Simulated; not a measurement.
# RbC3NO2, PBE0: a self-consistent calculation at fixed positions

Program: an electronic-structure code (development build), plane waves with its own PAW datasets. The system is an isolated atom, molecule or cluster in a periodic box.

## Input

Lengths are in Å, energies in eV and positions fractional. Keys for the starting density, mixing and convergence are left out.

```yaml
crystal:
  lattice:
    - [16.838448, 0.0, 0.0]
    - [0.0, 16.838448, 0.0]
    - [0.0, 0.0, 16.838448]
  atoms:
    - { symbol: Rb, position: [0.5, 0.5, 0.5] }
    - { symbol: C, position: [0.666393322, 0.5, 0.568357174] }
    - { symbol: "N", position: [0.730115604, 0.5, 0.594535359] }
    - { symbol: C, position: [0.422092882, 0.634939087, 0.564011108] }
    - { symbol: O, position: [0.390506406, 0.689648468, 0.589963619] }
    - { symbol: C, position: [0.422092882, 0.365060913, 0.564011108] }
    - { symbol: O, position: [0.390506406, 0.310351532, 0.589963619] }
kpoints:
  mp_grid: { grid: [1, 1, 1], shift: [0, 0, 0] }
magnetization:
  spin_polarized: false
scf:
  occupations: { method: fermi_dirac }
hamiltonian:
  pseudopotentials: { kind: paw }
  xc: pbe0
basis:
  ecutwfc: 420
```

## Result

- Free energy: -5536.0323 eV per cell, -790.8618 eV per atom (its zero depends on the PAW datasets)
- Valence electrons: 38
- k-points at the start of the run: 1
- Spin: not polarised

Electrons near each atom are the smooth valence density's integral over a sphere (radii in Å: Rb 1.40, C 1.06, N 1.02, O 0.95). The spheres may overlap, only waves up to 11 Å⁻¹ are summed, and the values aren't ionic charges.

| Atom | Electrons |
|---|---|
| Rb 1 | 7.47 |
| C 2 | 4.55 |
| N 3 | 5.27 |
| C 4 | 4.65 |
| O 5 | 5.96 |
| C 6 | 4.65 |
| O 7 | 5.96 |

Long-wave Fourier components of the smooth valence density, as its integral over the cell times exp(-iG·r), in electrons:

| h k l | d, Å | Re | Im |
|---|---|---|---|
| 0 0 1 | 16.838 | -33.6 | 14.2 |
| 0 1 0 | 16.838 | -27.3 | 0.00 |
| 1 0 0 | 16.838 | -26.9 | -2.17 |
| 0 1 1 | 11.907 | 24.4 | -8.96 |
| 0 1 -1 | 11.907 | 24.4 | 8.96 |
| 1 0 1 | 11.907 | 25.2 | -6.74 |
| 1 0 -1 | 11.907 | 23.2 | 10.7 |
| 1 1 0 | 11.907 | 18.5 | -3.72 |
| 1 -1 0 | 11.907 | 18.5 | -3.72 |
| 1 1 1 | 9.722 | -15.0 | 7.71 |
| 1 1 -1 | 9.722 | -19.0 | -1.64 |
| 1 -1 1 | 9.722 | -15.0 | 7.71 |
| 1 -1 -1 | 9.722 | -19.0 | -1.64 |
| 0 0 2 | 8.419 | 22.1 | -23.4 |

This state isn't known to be the ground state.
